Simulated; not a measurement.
# O12Se2, r2SCAN: a self-consistent calculation at fixed positions

Program: an electronic-structure code (development build), plane waves with its own PAW datasets. The cell is a known structure type with other elements put in, then strained and with its atoms displaced. It was generated, and needn't be a real material.

## Input

Lengths are in Å, energies in eV and positions fractional. Keys for the starting density, mixing and convergence are left out.

```yaml
crystal:
  lattice:
    - [4.052698, -0.002309, 0.005832]
    - [-0.005011, 8.822223, -0.049543]
    - [0.003535, -0.028921, 5.139805]
  atoms:
    - { symbol: O, position: [0.495004, 0.497548, 0.003567] }
    - { symbol: O, position: [0.505413, 0.997297, 0.99978] }
    - { symbol: Se, position: [0.072784, 0.752299, 0.317177] }
    - { symbol: Se, position: [0.921601, 0.252357, 0.698305] }
    - { symbol: O, position: [0.484156, 0.751443, 0.222878] }
    - { symbol: O, position: [0.519346, 0.255644, 0.78699] }
    - { symbol: O, position: [0.991206, 0.608528, 0.132941] }
    - { symbol: O, position: [0.998558, 0.106304, 0.858683] }
    - { symbol: O, position: [0.00249, 0.397731, 0.856563] }
    - { symbol: O, position: [0.989347, 0.894151, 0.149337] }
    - { symbol: O, position: [0.495013, 0.596919, 0.730734] }
    - { symbol: O, position: [0.502456, 0.096562, 0.283418] }
    - { symbol: O, position: [0.500984, 0.406531, 0.27657] }
    - { symbol: O, position: [0.509997, 0.909245, 0.733963] }
kpoints:
  mp_grid: { grid: [5, 2, 4], shift: [0.0, 0.0, 0.5] }
magnetization:
  spin_polarized: false
scf:
  occupations: { method: gaussian, width: 0.0357 }
  lower_state_search: "off"
hamiltonian:
  pseudopotentials: { kind: paw }
  xc: r2scan
basis:
  ecutwfc: 500
```

## Result

- Free energy: -17729.1448 eV per cell, -1266.3675 eV per atom (its zero depends on the PAW datasets)
- Energy extrapolated to zero smearing: -17729.1402 eV per cell
- Valence electrons: 104
- k-points at the start of the run: 20
- Spin: not polarised

Electrons near each atom are the smooth valence density's integral over a sphere (radii in Å: O 0.95, Se 1.40). The spheres may overlap, only waves up to 11 Å⁻¹ are summed, and the values aren't ionic charges.

| Atom | Electrons |
|---|---|
| O 1 | 5.21 |
| O 2 | 5.24 |
| Se 3 | 17.49 |
| Se 4 | 17.88 |
| O 5 | 5.57 |
| O 6 | 5.62 |
| O 7 | 5.70 |
| O 8 | 5.77 |
| O 9 | 5.81 |
| O 10 | 5.77 |
| O 11 | 5.19 |
| O 12 | 5.17 |
| O 13 | 5.21 |
| O 14 | 5.25 |

Long-wave Fourier components of the smooth valence density, as its integral over the cell times exp(-iG·r), in electrons:

| h k l | d, Å | Re | Im |
|---|---|---|---|
| 0 1 0 | 8.822 | -0.13 | 0.11 |
| 0 0 1 | 5.140 | 13.3 | 0.48 |
| 0 1 -1 | 4.463 | -33.0 | -0.20 |
| 0 1 1 | 4.419 | 32.0 | -1.59 |
| 0 2 0 | 4.411 | -13.2 | 1.17 |
| 1 0 0 | 4.053 | 2.81 | 1.34 |
| 1 -1 0 | 3.684 | -11.3 | 0.26 |
| 1 1 0 | 3.681 | 11.5 | 1.07 |
| 0 2 -1 | 3.366 | 16.7 | -0.02 |
| 0 2 1 | 3.329 | 16.9 | -0.05 |
| 1 0 1 | 3.186 | -13.3 | 0.99 |
| 1 0 -1 | 3.179 | 6.45 | 0.34 |
| 1 -1 1 | 3.004 | -23.6 | -0.08 |
| 1 1 -1 | 2.997 | -30.1 | -0.67 |

This state isn't known to be the ground state.
